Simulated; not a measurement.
# O2Ag2F2Ca2, r2SCAN: a self-consistent calculation at fixed positions

Program: an electronic-structure code (development build), plane waves with its own PAW datasets. The cell is a known structure type with other elements put in, then strained and with its atoms displaced. It was generated, and needn't be a real material.

## Input

Lengths are in Å, energies in eV and positions fractional. Keys for the starting density, mixing and convergence are left out.

```yaml
crystal:
  lattice:
    - [2.445204, 2.425813, -0.00059]
    - [2.444548, -2.425156, 0.001273]
    - [-0.001733, 0.004723, -12.40113]
  atoms:
    - { symbol: O, position: [0.230065, 0.248623, 0.011536] }
    - { symbol: O, position: [0.715873, 0.804289, 0.989283] }
    - { symbol: Ag, position: [0.254074, 0.744507, 0.897682] }
    - { symbol: Ag, position: [0.715721, 0.234884, 0.091589] }
    - { symbol: F, position: [0.237047, 0.320072, 0.489646] }
    - { symbol: F, position: [0.726805, 0.738489, 0.498328] }
    - { symbol: Ca, position: [0.314793, 0.715858, 0.602215] }
    - { symbol: Ca, position: [0.791507, 0.194774, 0.396289] }
kpoints:
  mp_grid: { grid: [5, 5, 2], shift: [0.0, 0.0, 0.0] }
magnetization:
  spin_polarized: false
scf:
  occupations: { method: gaussian, width: 0.1541 }
  lower_state_search: "off"
hamiltonian:
  pseudopotentials: { kind: paw }
  xc: r2scan
basis:
  ecutwfc: 500
```

## Result

- Free energy: -21602.8347 eV per cell, -2700.3543 eV per atom (its zero depends on the PAW datasets)
- Energy extrapolated to zero smearing: -21602.8052 eV per cell
- Valence electrons: 84
- k-points at the start of the run: 26
- Spin: not polarised

Electrons near each atom are the smooth valence density's integral over a sphere (radii in Å: O 0.95, Ag 1.40, F 0.96, Ca 1.40). The spheres may overlap, only waves up to 11 Å⁻¹ are summed, and the values aren't ionic charges.

| Atom | Electrons |
|---|---|
| O 1 | 5.63 |
| O 2 | 5.65 |
| Ag 3 | 18.18 |
| Ag 4 | 18.43 |
| F 5 | 6.89 |
| F 6 | 6.90 |
| Ca 7 | 8.97 |
| Ca 8 | 8.87 |

Long-wave Fourier components of the smooth valence density, as its integral over the cell times exp(-iG·r), in electrons:

| h k l | d, Å | Re | Im |
|---|---|---|---|
| 0 0 1 | 12.401 | 13.2 | 0.41 |
| 0 0 2 | 6.201 | 40.5 | 1.78 |
| 0 0 3 | 4.134 | -4.89 | -2.14 |
| 1 0 0 | 3.444 | -4.96 | -0.19 |
| 0 1 0 | 3.443 | 0.31 | 0.60 |
| 1 0 1 | 3.319 | 19.0 | -1.18 |
| 0 1 -1 | 3.318 | 27.7 | 1.28 |
| 1 0 -1 | 3.318 | -23.1 | 1.10 |
| 0 1 1 | 3.317 | -18.6 | -4.12 |
| 0 0 4 | 3.100 | -9.41 | -1.20 |
| 1 0 2 | 3.011 | 10.4 | 6.87 |
| 0 1 -2 | 3.011 | 13.1 | -2.43 |
| 1 0 -2 | 3.010 | -14.7 | -4.13 |
| 0 1 2 | 3.009 | -14.5 | 0.29 |

This state isn't known to be the ground state.
